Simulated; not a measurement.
# Sc4Ga4, PBE: a self-consistent calculation at fixed positions

Program: an electronic-structure code (development build), plane waves with its own PAW datasets. The cell is strained, with displaced atoms. It was generated, and needn't be a real material.

## Input

Lengths are in Å, energies in eV and positions fractional. Keys for the starting density, mixing and convergence are left out.

```yaml
crystal:
  lattice:
    - [4.198003, -0.00444, 0.010397]
    - [2.094565, -5.280978, -4.10105]
    - [-2.114703, 5.197587, -4.002204]
  atoms:
    - { symbol: Sc, position: [0.135238, 0.70848, 0.007697] }
    - { symbol: Sc, position: [0.169001, 0.226254, 0.480578] }
    - { symbol: Sc, position: [0.864087, 0.759922, 0.496712] }
    - { symbol: Sc, position: [0.851705, 0.253202, 0.999046] }
    - { symbol: Ga, position: [0.347885, 0.475059, 0.271355] }
    - { symbol: Ga, position: [0.441389, 0.930568, 0.779927] }
    - { symbol: Ga, position: [0.606165, 0.030775, 0.207732] }
    - { symbol: Ga, position: [0.598148, 0.538833, 0.709033] }
kpoints:
  mp_grid: { grid: [5, 3, 3], shift: [0.0, 0.0, 0.0] }
magnetization:
  spin_polarized: false
scf:
  occupations: { method: gaussian, width: 0.0765 }
  lower_state_search: "off"
hamiltonian:
  pseudopotentials: { kind: paw }
  xc: pbe
basis:
  ecutwfc: 420
```

## Result

- Free energy: -23679.1991 eV per cell, -2959.8999 eV per atom (its zero depends on the PAW datasets)
- Energy extrapolated to zero smearing: -23679.1854 eV per cell
- Valence electrons: 96
- k-points at the start of the run: 23
- Spin: not polarised

Electrons near each atom are the smooth valence density's integral over a sphere (radii in Å: Sc 1.40, Ga 1.40). The spheres may overlap, only waves up to 11 Å⁻¹ are summed, and the values aren't ionic charges.

| Atom | Electrons |
|---|---|
| Sc 1 | 9.43 |
| Sc 2 | 9.35 |
| Sc 3 | 9.39 |
| Sc 4 | 9.35 |
| Ga 5 | 12.12 |
| Ga 6 | 12.12 |
| Ga 7 | 12.07 |
| Ga 8 | 12.10 |

Long-wave Fourier components of the smooth valence density, as its integral over the cell times exp(-iG·r), in electrons:

| h k l | d, Å | Re | Im |
|---|---|---|---|
| 0 1 0 | 6.473 | -1.48 | 3.54 |
| 0 0 1 | 6.345 | 0.79 | -1.83 |
| 0 1 -1 | 5.236 | 16.5 | -0.35 |
| 0 1 1 | 4.051 | -6.15 | -0.76 |
| 1 1 -1 | 3.900 | -15.2 | 0.24 |
| 1 0 0 | 3.894 | -13.8 | -0.33 |
| 1 0 -1 | 3.735 | 5.17 | 6.36 |
| 1 1 0 | 3.720 | -3.73 | 4.15 |
| 0 2 0 | 3.237 | 7.01 | -2.03 |
| 0 2 -1 | 3.230 | 4.46 | 1.38 |
| 0 1 -2 | 3.182 | -0.58 | -3.63 |
| 0 0 2 | 3.172 | -8.18 | -2.17 |
| 1 -1 0 | 3.052 | -2.26 | 7.31 |
| 1 2 -1 | 3.049 | -1.27 | -4.51 |

This state isn't known to be the ground state.
